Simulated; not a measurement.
# Fe2, PBE: a self-consistent calculation at fixed positions

Program: an electronic-structure code (development build), plane waves with its own PAW datasets. The cell is a known structure type with other elements put in, at an estimated volume. It was generated, and needn't be a real material.

## Input

Lengths are in Å, energies in eV and positions fractional. Keys for the starting density, mixing and convergence are left out.

```yaml
crystal:
  lattice:
    - [1.245903, 2.157963, 0.0]
    - [-1.245903, 2.157963, 0.0]
    - [0.0, 0.0, 4.625568]
  atoms:
    - { symbol: Fe, position: [0.33333, 0.33334, 0.25] }
    - { symbol: Fe, position: [0.66666, 0.66667, 0.75] }
kpoints:
  mp_grid: { grid: [8, 8, 4], shift: [0.0, 0.0, 0.5] }
magnetization:
  spin_polarized: false
scf:
  occupations: { method: fermi_dirac }
  lower_state_search: "off"
hamiltonian:
  pseudopotentials: { kind: paw }
  xc: pbe
basis:
  ecutwfc: 420
```

## Result

- Free energy: -8959.9512 eV per cell, -4479.9756 eV per atom (its zero depends on the PAW datasets)
- Energy extrapolated to zero smearing: -8959.8705 eV per cell
- Valence electrons: 32
- k-points at the start of the run: 20
- Spin: not polarised

Electrons near each atom are the smooth valence density's integral over a sphere (radii in Å: Fe 1.40). The spheres may overlap, only waves up to 11 Å⁻¹ are summed, and the values aren't ionic charges.

| Atom | Electrons |
|---|---|
| Fe 1 | 15.80 |
| Fe 2 | 15.80 |

Long-wave Fourier components of the smooth valence density, as its integral over the cell times exp(-iG·r), in electrons:

| h k l | d, Å | Re | Im |
|---|---|---|---|
| 0 0 2 | 2.313 | -19.0 | 0.00 |
| 1 1 0 | 2.158 | -8.93 | 0.00 |
| 0 1 0 | 2.158 | -8.93 | 0.00 |
| 1 0 0 | 2.158 | -8.93 | 0.00 |
| 1 1 1 | 1.956 | 14.1 | 0.00 |
| 1 1 -1 | 1.956 | -14.1 | 0.00 |
| 0 1 1 | 1.956 | -14.1 | 0.00 |
| 0 1 -1 | 1.956 | 14.1 | 0.00 |
| 1 0 1 | 1.956 | -14.1 | 0.00 |
| 1 0 -1 | 1.956 | 14.1 | 0.00 |
| 1 1 2 | 1.578 | 6.37 | 0.00 |
| 1 1 -2 | 1.578 | 6.37 | 0.00 |
| 0 1 2 | 1.578 | 6.37 | 0.00 |
| 0 1 -2 | 1.578 | 6.37 | 0.00 |

This state isn't known to be the ground state.
